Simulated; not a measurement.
# NaScTe2, r2SCAN: a self-consistent calculation at fixed positions

Program: an electronic-structure code (development build), plane waves with its own PAW datasets. The cell is strained, with displaced atoms. It was generated, and needn't be a real material.

## Input

Lengths are in Å, energies in eV and positions fractional. Keys for the starting density, mixing and convergence are left out.

```yaml
crystal:
  lattice:
    - [4.345477, 0.032039, -0.034789]
    - [-2.144992, 3.656214, 0.085137]
    - [-2.225388, 1.347236, 7.259336]
  atoms:
    - { symbol: Na, position: [0.042483, 0.96217, 0.018595] }
    - { symbol: Sc, position: [0.515826, 0.472561, 0.526701] }
    - { symbol: Te, position: [0.243871, 0.725375, 0.710874] }
    - { symbol: Te, position: [0.765316, 0.23616, 0.291524] }
kpoints:
  mp_grid: { grid: [5, 5, 3], shift: [0.5, 0.0, 0.5] }
magnetization:
  spin_polarized: false
scf:
  occupations: { method: fermi_dirac }
  lower_state_search: "off"
hamiltonian:
  pseudopotentials: { kind: paw }
  xc: r2scan
basis:
  ecutwfc: 500
```

## Result

- Free energy: -17624.2664 eV per cell, -4406.0666 eV per atom (its zero depends on the PAW datasets)
- Energy extrapolated to zero smearing: -17624.2662 eV per cell
- Valence electrons: 52
- k-points at the start of the run: 38
- Spin: not polarised

Electrons near each atom are the smooth valence density's integral over a sphere (radii in Å: Na 1.40, Sc 1.40, Te 1.40). The spheres may overlap, only waves up to 11 Å⁻¹ are summed, and the values aren't ionic charges.

| Atom | Electrons |
|---|---|
| Na 1 | 8.21 |
| Sc 2 | 9.43 |
| Te 3 | 14.32 |
| Te 4 | 14.24 |

Long-wave Fourier components of the smooth valence density, as its integral over the cell times exp(-iG·r), in electrons:

| h k l | d, Å | Re | Im |
|---|---|---|---|
| 0 0 1 | 7.215 | -8.51 | 0.64 |
| 1 0 0 | 3.712 | 1.13 | -1.22 |
| 1 -1 -1 | 3.681 | 4.18 | -2.63 |
| 0 0 2 | 3.607 | -5.43 | -3.72 |
| 0 1 0 | 3.596 | -0.90 | 0.36 |
| 1 0 -1 | 3.550 | -7.21 | -0.12 |
| 0 1 1 | 3.516 | -6.44 | -1.45 |
| 1 -1 0 | 3.477 | -8.19 | -2.10 |
| 1 -1 -2 | 3.111 | 30.1 | -3.73 |
| 1 0 1 | 3.097 | 30.8 | -4.87 |
| 0 1 -1 | 2.985 | 30.2 | 6.70 |
| 0 1 2 | 2.853 | 9.82 | 1.97 |
| 1 0 -2 | 2.834 | 8.33 | -1.70 |
| 1 -1 1 | 2.773 | 4.84 | -2.06 |

This state isn't known to be the ground state.
